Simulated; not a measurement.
# Si2Re, PBE: a self-consistent calculation at fixed positions

Program: an electronic-structure code (development build), plane waves with its own PAW datasets. The cell matches entry 1534882 of the Crystallography Open Database, at 0.998 times its volume per atom.

## Input

Lengths are in Å, energies in eV and positions fractional. Keys for the starting density, mixing and convergence are left out.

```yaml
crystal:
  lattice:
    - [-1.56294839, 1.57094301, 3.83591905]
    - [1.56294839, -1.57094301, 3.83591905]
    - [1.56294839, 1.57094301, -3.83591905]
  atoms:
    - { symbol: Si, position: [0.339, 0.339, 0.0] }
    - { symbol: Si, position: [0.661, 0.661, 0.0] }
    - { symbol: Re, position: [0.0, 0.0, 0.0] }
kpoints:
  mp_grid: { grid: [6, 6, 8], shift: [0.5, 0.5, 0.5] }
magnetization:
  spin_polarized: false
scf:
  occupations: { method: fermi_dirac, width: 0.0539 }
  lower_state_search: "off"
hamiltonian:
  pseudopotentials: { kind: paw }
  xc: pbe
basis:
  ecutwfc: 420
```

## Result

- Free energy: -12140.0509 eV per cell, -4046.6836 eV per atom (its zero depends on the PAW datasets)
- Energy extrapolated to zero smearing: -12140.0427 eV per cell
- Valence electrons: 23
- k-points at the start of the run: 144
- Spin: not polarised

Electrons near each atom are the smooth valence density's integral over a sphere (radii in Å: Si 1.40, Re 1.40). The spheres may overlap, only waves up to 11 Å⁻¹ are summed, and the values aren't ionic charges.

| Atom | Electrons |
|---|---|
| Si 1 | 4.08 |
| Si 2 | 4.08 |
| Re 3 | 14.16 |

Long-wave Fourier components of the smooth valence density, as its integral over the cell times exp(-iG·r), in electrons:

| h k l | d, Å | Re | Im |
|---|---|---|---|
| 1 1 -1 | 3.836 | 8.65 | 0.00 |
| 0 1 -1 | 2.908 | 6.96 | 0.00 |
| 1 0 0 | 2.908 | 6.96 | 0.00 |
| 0 1 0 | 2.895 | 6.93 | 0.00 |
| 1 0 -1 | 2.895 | 6.93 | 0.00 |
| 0 0 1 | 2.216 | 5.93 | 0.00 |
| 1 -1 0 | 2.216 | 5.94 | 0.00 |
| 2 1 -1 | 1.983 | 4.41 | 0.00 |
| 1 2 -2 | 1.983 | 4.41 | 0.00 |
| 1 2 -1 | 1.979 | 4.39 | 0.00 |
| 2 1 -2 | 1.979 | 4.39 | 0.00 |
| 0 2 -1 | 1.919 | 4.16 | 0.00 |
| 1 1 0 | 1.919 | 4.16 | 0.00 |
| 1 1 -2 | 1.919 | 4.17 | 0.00 |

This state isn't known to be the ground state.
